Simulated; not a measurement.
# RhCd2, r2SCAN +U: a self-consistent calculation at fixed positions

Program: an electronic-structure code (development build), plane waves with its own PAW datasets. The cell is a known structure type with other elements put in, at an estimated volume. It was generated, and needn't be a real material.

## Input

Lengths are in Å, energies in eV and positions fractional. Keys for the starting density, mixing and convergence are left out.

```yaml
crystal:
  lattice:
    - [0.0, 3.10444049, 3.10444049]
    - [3.10444049, 0.0, 3.10444049]
    - [3.10444049, 3.10444049, 0.0]
  atoms:
    - { symbol: Rh, position: [0.0, 0.0, 0.0] }
    - { symbol: Cd, position: [0.25, 0.25, 0.25] }
    - { symbol: Cd, position: [0.75, 0.75, 0.75] }
kpoints:
  mp_grid: { grid: [5, 5, 5], shift: [0.0, 0.0, 0.0] }
magnetization:
  spin_polarized: false
scf:
  occupations: { method: cold, width: 0.1302 }
  lower_state_search: "off"
hamiltonian:
  pseudopotentials: { kind: paw }
  xc: r2scan
  hubbard:
    projectors: all-electron-ortho-atomic
    sites: [{ species: Rh, l: d, u_eff: 1.17 }]
basis:
  ecutwfc: 500
```

## Result

- Free energy: -22951.0425 eV per cell, -7650.3475 eV per atom (its zero depends on the PAW datasets)
- Energy extrapolated to zero smearing: -22951.0418 eV per cell
- Valence electrons: 57
- k-points at the start of the run: 10
- Spin: not polarised

Electrons near each atom are the smooth valence density's integral over a sphere (radii in Å: Rh 1.40, Cd 1.40). The spheres may overlap, only waves up to 11 Å⁻¹ are summed, and the values aren't ionic charges.

| Atom | Electrons |
|---|---|
| Rh 1 | 16.42 |
| Cd 2 | 18.87 |
| Cd 3 | 18.87 |

Eigenvalues of the Hubbard occupation matrices (for one spin):

- Rh 1 4d: 0.88 0.88 0.88 0.94 0.94

Long-wave Fourier components of the smooth valence density, as its integral over the cell times exp(-iG·r), in electrons:

| h k l | d, Å | Re | Im |
|---|---|---|---|
| 0 0 1 | 3.585 | 12.3 | 0.00 |
| 0 1 0 | 3.585 | 12.3 | 0.00 |
| 1 0 0 | 3.585 | 12.3 | 0.00 |
| 1 1 1 | 3.585 | 12.3 | 0.00 |
| 0 1 1 | 3.104 | -16.4 | 0.00 |
| 1 0 1 | 3.104 | -16.4 | 0.00 |
| 1 1 0 | 3.104 | -16.4 | 0.00 |
| 0 1 -1 | 2.195 | 28.3 | 0.00 |
| 1 0 -1 | 2.195 | 28.3 | 0.00 |
| 1 1 2 | 2.195 | 28.3 | 0.00 |
| 1 -1 0 | 2.195 | 28.3 | 0.00 |
| 1 2 1 | 2.195 | 28.3 | 0.00 |
| 2 1 1 | 2.195 | 28.3 | 0.00 |
| 0 1 2 | 1.872 | 5.99 | 0.00 |

This state isn't known to be the ground state.
